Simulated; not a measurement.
# Dy2F2O2, PBE: a self-consistent calculation at fixed positions

Program: an electronic-structure code (development build), plane waves with its own PAW datasets. The cell is a known structure type with other elements put in, at an estimated volume. It was generated, and needn't be a real material.

## Input

Lengths are in Å, energies in eV and positions fractional. Keys for the starting density, mixing and convergence are left out.

```yaml
crystal:
  lattice:
    - [3.7745496, 0.0, 0.0]
    - [-1.8872743, 3.26885725, 0.0]
    - [-1.8872743, 1.08961875, 6.25943944]
  atoms:
    - { symbol: Dy, position: [0.2412, 0.7588, 0.7236], spin: 5, spin_axis: [-0.28475, 0.1644, 0.9444] }
    - { symbol: Dy, position: [0.7588, 0.2412, 0.2764], spin: -5, spin_axis: [-0.28475, 0.1644, 0.9444] }
    - { symbol: F, position: [0.372, 0.628, 0.116] }
    - { symbol: F, position: [0.628, 0.372, 0.884] }
    - { symbol: O, position: [0.117, 0.883, 0.351] }
    - { symbol: O, position: [0.883, 0.117, 0.649] }
kpoints:
  mp_grid: { grid: [6, 6, 3], shift: [0.0, 0.0, 0.0] }
magnetization:
  noncollinear: true
  spin_orbit: false
scf:
  occupations: { method: gaussian, width: 0.0138 }
hamiltonian:
  pseudopotentials: { kind: paw }
  xc: pbe
total_charge: -2
basis:
  ecutwfc: 420
```

## Result

- Free energy: -23944.0660 eV per cell, -3990.6777 eV per atom (its zero depends on the PAW datasets)
- Energy extrapolated to zero smearing: -23944.0653 eV per cell
- Valence electrons: 68
- k-points at the start of the run: 34
- Spin: spinor wavefunctions
- Total spin moment of the cell: about (0.0, 0.0, 0.0) μB

Electrons near each atom are the smooth valence density's integral over a sphere (radii in Å: Dy 1.40, F 0.96, O 0.95). The spheres may overlap, only waves up to 11 Å⁻¹ are summed, and the values aren't ionic charges. The spin moments are the program's own, under a smooth weight round each atom that overlaps its neighbours', so an atom can show some of a neighbour's spin and they needn't add up to the total.

| Atom | Electrons | Spin moment (x, y, z), μB |
|---|---|---|
| Dy 1 | 18.47 | -1.17, 0.67, 3.87 |
| Dy 2 | 18.47 | 1.17, -0.67, -3.87 |
| F 3 | 6.82 | 0.01, -0.01, -0.04 |
| F 4 | 6.82 | -0.01, 0.01, 0.04 |
| O 5 | 5.85 | 0.03, -0.02, -0.10 |
| O 6 | 5.85 | -0.03, 0.02, 0.10 |

Long-wave Fourier components of the smooth valence density, as its integral over the cell times exp(-iG·r), in electrons:

| h k l | d, Å | Re | Im |
|---|---|---|---|
| 0 0 1 | 6.259 | -2.81 | 0.00 |
| 1 0 0 | 3.220 | 0.66 | 0.00 |
| 0 1 0 | 3.220 | 0.66 | 0.00 |
| 1 -1 -1 | 3.220 | 0.67 | 0.00 |
| 0 0 2 | 3.130 | -26.6 | 0.00 |
| 0 1 1 | 3.087 | -25.5 | 0.00 |
| 1 0 -1 | 3.087 | -25.5 | 0.00 |
| 1 -1 0 | 3.087 | -25.5 | 0.00 |
| 0 1 -1 | 2.683 | 4.40 | 0.00 |
| 1 0 1 | 2.683 | 4.40 | 0.00 |
| 1 -1 -2 | 2.683 | 4.40 | 0.00 |
| 0 1 2 | 2.466 | 5.30 | 0.00 |
| 1 0 -2 | 2.466 | 5.30 | 0.00 |
| 1 -1 1 | 2.466 | 5.30 | 0.00 |

A later search on this cell and these settings reached a state 52 meV per atom lower, so the state above isn't the ground state. An open f shell has many self-consistent states, and a run often ends in a higher one.
